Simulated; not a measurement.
# Tl5Br5, PBE: a self-consistent calculation at fixed positions

Program: an electronic-structure code (development build), plane waves with its own PAW datasets. The cell is a slab in vacuum. It was generated, and needn't be a real material.

## Input

Lengths are in Å, energies in eV and positions fractional. Keys for the starting density, mixing and convergence are left out.

```yaml
crystal:
  lattice:
    - [3.898751, 0.0, 0.0]
    - [0.081501, 4.070297, 0.0]
    - [0.0, 0.0, 27.605523]
  atoms:
    - { symbol: Tl, position: [0.977305, 0.960363, 0.111022] }
    - { symbol: Tl, position: [0.038561, 0.96974, 0.254356] }
    - { symbol: Tl, position: [0.082043, 0.988679, 0.400236] }
    - { symbol: Tl, position: [0.117763, 0.960398, 0.544962] }
    - { symbol: Tl, position: [0.113536, 0.878064, 0.688818] }
    - { symbol: Br, position: [0.511373, 0.514938, 0.045603] }
    - { symbol: Br, position: [0.535783, 0.482798, 0.178174] }
    - { symbol: Br, position: [0.582843, 0.447655, 0.326105] }
    - { symbol: Br, position: [0.591274, 0.470004, 0.476957] }
    - { symbol: Br, position: [0.583207, 0.437567, 0.622561] }
kpoints:
  mp_grid: { grid: [5, 5, 1], shift: [0.5, 0.5, 0.0] }
magnetization:
  spin_polarized: false
scf:
  occupations: { method: fermi_dirac }
  lower_state_search: "off"
hamiltonian:
  pseudopotentials: { kind: paw }
  xc: pbe
basis:
  ecutwfc: 420
```

## Result

- Free energy: -71143.4812 eV per cell, -7114.3481 eV per atom (its zero depends on the PAW datasets)
- Energy extrapolated to zero smearing: -71143.4228 eV per cell
- Valence electrons: 100
- k-points at the start of the run: 13
- Spin: not polarised

Electrons near each atom are the smooth valence density's integral over a sphere (radii in Å: Tl 1.40, Br 1.40). The spheres may overlap, only waves up to 11 Å⁻¹ are summed, and the values aren't ionic charges.

| Atom | Electrons |
|---|---|
| Tl 1 | 11.12 |
| Tl 2 | 11.11 |
| Tl 3 | 11.11 |
| Tl 4 | 11.12 |
| Tl 5 | 11.13 |
| Br 6 | 5.95 |
| Br 7 | 6.02 |
| Br 8 | 6.03 |
| Br 9 | 6.03 |
| Br 10 | 6.02 |

Long-wave Fourier components of the smooth valence density, as its integral over the cell times exp(-iG·r), in electrons:

| h k l | d, Å | Re | Im |
|---|---|---|---|
| 0 0 1 | 27.605 | -23.4 | -23.7 |
| 0 0 2 | 13.803 | -0.42 | -23.4 |
| 0 0 3 | 9.202 | 4.54 | -6.19 |
| 0 0 4 | 6.901 | -5.16 | 0.33 |
| 0 0 5 | 5.521 | -11.0 | -5.27 |
| 0 0 6 | 4.601 | -5.60 | -9.31 |
| 0 1 0 | 4.070 | 20.0 | 8.87 |
| 0 1 1 | 4.027 | -11.8 | -4.88 |
| 0 1 -1 | 4.027 | -5.05 | 4.00 |
| 0 0 7 | 3.944 | 5.72 | 22.2 |
| 0 1 2 | 3.904 | 1.89 | -6.42 |
| 0 1 -2 | 3.904 | -10.7 | 0.46 |
| 1 0 0 | 3.898 | 18.3 | -8.86 |
| 1 0 1 | 3.860 | -1.61 | 3.69 |

This state isn't known to be the ground state.
